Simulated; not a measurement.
# Ga4Pr2, PBE: a self-consistent calculation at fixed positions

Program: an electronic-structure code (development build), plane waves with its own PAW datasets. The cell matches entry 1523114 of the Crystallography Open Database, at 1.023 times its volume per atom.

## Input

Lengths are in Å, energies in eV and positions fractional. Keys for the starting density, mixing and convergence are left out.

```yaml
crystal:
  lattice:
    - [2.15649135, 3.73515386, 0.0]
    - [-2.15649135, 3.73515386, 4.31902893]
    - [4.31298269, 0.0, 4.31902893]
  atoms:
    - { symbol: Ga, position: [0.25, 0.4167, 0.0833] }
    - { symbol: Ga, position: [0.75, 0.9167, 0.5833] }
    - { symbol: Ga, position: [0.24995, 0.08335, 0.41665] }
    - { symbol: Ga, position: [0.74995, 0.58335, 0.91665] }
    - { symbol: Pr, position: [0.0, 0.0, 0.0], spin: 2.0 }
    - { symbol: Pr, position: [0.5, 0.5, 0.5], spin: -2.0 }
kpoints:
  mp_grid: { grid: [5, 3, 3], shift: [0.0, 0.5, 0.5] }
magnetization:
  spin_polarized: true
scf:
  occupations: { method: fermi_dirac, width: 0.0261 }
hamiltonian:
  pseudopotentials: { kind: paw }
  xc: pbe
basis:
  ecutwfc: 420
```

## Result

- Free energy: -29004.8084 eV per cell, -4834.1347 eV per atom (its zero depends on the PAW datasets)
- Energy extrapolated to zero smearing: -29004.7863 eV per cell
- Valence electrons: 78
- k-points at the start of the run: 23
- Spin: collinear
- Total spin moment of the cell: about 0.0 μB

Electrons near each atom are the smooth valence density's integral over a sphere (radii in Å: Ga 1.40, Pr 1.40). The spheres may overlap, only waves up to 11 Å⁻¹ are summed, and the values aren't ionic charges. The spin moments are the program's own, from other spheres that don't overlap.

| Atom | Electrons | Spin moment, μB |
|---|---|---|
| Ga 1 | 12.22 | 0.00 |
| Ga 2 | 12.22 | 0.00 |
| Ga 3 | 12.22 | 0.00 |
| Ga 4 | 12.22 | 0.00 |
| Pr 5 | 10.38 | 2.18 |
| Pr 6 | 10.38 | -2.18 |

Long-wave Fourier components of the smooth valence density, as its integral over the cell times exp(-iG·r), in electrons:

| h k l | d, Å | Re | Im |
|---|---|---|---|
| 0 1 1 | 4.319 | -26.1 | 0.00 |
| 1 1 0 | 3.735 | -5.78 | 0.00 |
| 1 0 1 | 3.735 | -5.80 | -0.01 |
| 0 1 -1 | 3.735 | -5.79 | 0.01 |
| 1 0 -1 | 2.825 | 27.8 | 0.00 |
| 1 2 1 | 2.825 | 27.7 | 0.00 |
| 1 1 2 | 2.825 | 27.8 | 0.01 |
| 1 -1 0 | 2.825 | 27.8 | 0.01 |
| 0 0 2 | 2.825 | 27.8 | 0.01 |
| 0 2 0 | 2.825 | 27.8 | -0.01 |
| 0 2 2 | 2.159 | 35.3 | 0.00 |
| 2 1 1 | 2.156 | 35.3 | 0.01 |
| 1 2 -1 | 2.156 | 35.3 | -0.01 |
| 1 -1 2 | 2.156 | 35.3 | 0.02 |

This state isn't known to be the ground state. An open f shell has many self-consistent states, and a run often ends in a higher one.
